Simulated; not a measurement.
# YbGe2Al2, PBE: a self-consistent calculation at fixed positions

Program: an electronic-structure code (development build), plane waves with its own PAW datasets. The cell matches entry 8101261 of the Crystallography Open Database, at 1.047 times its volume per atom.

## Input

Lengths are in Å, energies in eV and positions fractional. Keys for the starting density, mixing and convergence are left out.

```yaml
crystal:
  lattice:
    - [2.121984, 3.67538, 0.0]
    - [-2.121984, 3.67538, 0.0]
    - [0.0, 0.0, 7.164849]
  atoms:
    - { symbol: Yb, position: [0.0, 0.0, 0.0] }
    - { symbol: Ge, position: [0.3333, 0.3334, 0.74154] }
    - { symbol: Ge, position: [0.6667, 0.6666, 0.25846] }
    - { symbol: Al, position: [0.3333, 0.3334, 0.368] }
    - { symbol: Al, position: [0.6667, 0.6666, 0.632] }
kpoints:
  mp_grid: { grid: [5, 5, 3], shift: [0.0, 0.0, 0.5] }
magnetization:
  spin_polarized: false
scf:
  occupations: { method: fermi_dirac }
  lower_state_search: "off"
hamiltonian:
  pseudopotentials: { kind: paw }
  xc: pbe
basis:
  ecutwfc: 420
```

## Result

- Free energy: -23461.9522 eV per cell, -4692.3904 eV per atom (its zero depends on the PAW datasets)
- Energy extrapolated to zero smearing: -23461.8942 eV per cell
- Valence electrons: 58
- k-points at the start of the run: 24
- Spin: not polarised

Electrons near each atom are the smooth valence density's integral over a sphere (radii in Å: Yb 1.40, Ge 1.40, Al 1.40). The spheres may overlap, only waves up to 11 Å⁻¹ are summed, and the values aren't ionic charges.

| Atom | Electrons |
|---|---|
| Yb 1 | 22.02 |
| Ge 2 | 13.17 |
| Ge 3 | 13.17 |
| Al 4 | 2.05 |
| Al 5 | 2.05 |

Long-wave Fourier components of the smooth valence density, as its integral over the cell times exp(-iG·r), in electrons:

| h k l | d, Å | Re | Im |
|---|---|---|---|
| 0 0 1 | 7.165 | 17.6 | 0.00 |
| 0 1 0 | 3.675 | 6.47 | 0.00 |
| 1 0 0 | 3.675 | 6.48 | 0.00 |
| 1 1 0 | 3.675 | 6.48 | 0.00 |
| 0 0 2 | 3.582 | -3.41 | 0.00 |
| 0 1 1 | 3.270 | 35.0 | 0.00 |
| 0 1 -1 | 3.270 | 1.42 | 0.00 |
| 1 0 1 | 3.270 | 35.0 | 0.00 |
| 1 0 -1 | 3.270 | 1.42 | 0.00 |
| 1 1 1 | 3.270 | 1.42 | 0.00 |
| 1 1 -1 | 3.270 | 35.0 | 0.00 |
| 0 1 2 | 2.565 | 22.3 | 0.00 |
| 0 1 -2 | 2.565 | 25.0 | 0.00 |
| 1 0 2 | 2.565 | 22.2 | 0.00 |

This state isn't known to be the ground state.
